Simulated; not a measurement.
# Fe2Ge2Er, r2SCAN: a self-consistent calculation at fixed positions

Program: an electronic-structure code (development build), plane waves with its own PAW datasets. The cell matches entry 1539809 of the Crystallography Open Database, at 0.972 times its volume per atom.

## Input

Lengths are in Å, energies in eV and positions fractional. Keys for the starting density, mixing and convergence are left out.

```yaml
crystal:
  lattice:
    - [-1.94730187, 1.94730187, 5.15896327]
    - [1.94730187, -1.94730187, 5.15896327]
    - [1.94730187, 1.94730187, -5.15896327]
  atoms:
    - { symbol: Fe, position: [0.75, 0.25, 0.5] }
    - { symbol: Fe, position: [0.25, 0.75, 0.5] }
    - { symbol: Ge, position: [0.375, 0.375, 0.0] }
    - { symbol: Ge, position: [0.625, 0.625, 0.0] }
    - { symbol: Er, position: [0.0, 0.0, 0.0] }
  symmetry: { detect: false, time_reversal: true }
kpoints:
  mp_grid: { grid: [5, 5, 6], shift: [0.0, 0.0, 0.5] }
magnetization:
  spin_polarized: true
scf:
  occupations: { method: fermi_dirac, width: 0.0548 }
  lower_state_search: "off"
hamiltonian:
  pseudopotentials: { kind: paw }
  xc: r2scan
basis:
  ecutwfc: 500
```

## Result

- Free energy: -29679.1222 eV per cell, -5935.8244 eV per atom (its zero depends on the PAW datasets)
- Energy extrapolated to zero smearing: -29679.1112 eV per cell
- Valence electrons: 82
- k-points at the start of the run: 75
- Spin: collinear
- Total spin moment of the cell: about 7.8 μB

Electrons near each atom are the smooth valence density's integral over a sphere (radii in Å: Fe 1.40, Ge 1.40, Er 1.40). The spheres may overlap, only waves up to 11 Å⁻¹ are summed, and the values aren't ionic charges. The spin moments are the program's own, from other spheres that don't overlap.

| Atom | Electrons | Spin moment, μB |
|---|---|---|
| Fe 1 | 15.93 | 2.49 |
| Fe 2 | 15.93 | 2.49 |
| Ge 3 | 13.60 | -0.06 |
| Ge 4 | 13.60 | -0.06 |
| Er 5 | 19.90 | 2.98 |

Long-wave Fourier components of the smooth valence density, as its integral over the cell times exp(-iG·r), in electrons:

| h k l | d, Å | Re | Im |
|---|---|---|---|
| 1 1 -1 | 5.159 | -9.72 | 0.00 |
| 1 0 -1 | 3.644 | 0.91 | 0.00 |
| 0 1 0 | 3.644 | 0.92 | 0.00 |
| 0 1 -1 | 3.644 | 0.91 | 0.00 |
| 1 0 0 | 3.644 | 0.92 | 0.00 |
| 0 0 1 | 2.754 | 10.2 | 0.00 |
| 1 -1 0 | 2.754 | 10.2 | 0.00 |
| 2 2 -2 | 2.579 | 15.8 | 0.00 |
| 1 2 -2 | 2.578 | 25.4 | 0.00 |
| 1 2 -1 | 2.578 | 25.4 | 0.00 |
| 2 1 -2 | 2.578 | 25.4 | 0.00 |
| 2 1 -1 | 2.578 | 25.4 | 0.00 |
| 0 2 -1 | 2.429 | 32.1 | 0.00 |
| 1 1 0 | 2.429 | 32.1 | 0.00 |

This state isn't known to be the ground state. An open f shell has many self-consistent states, and a run often ends in a higher one.
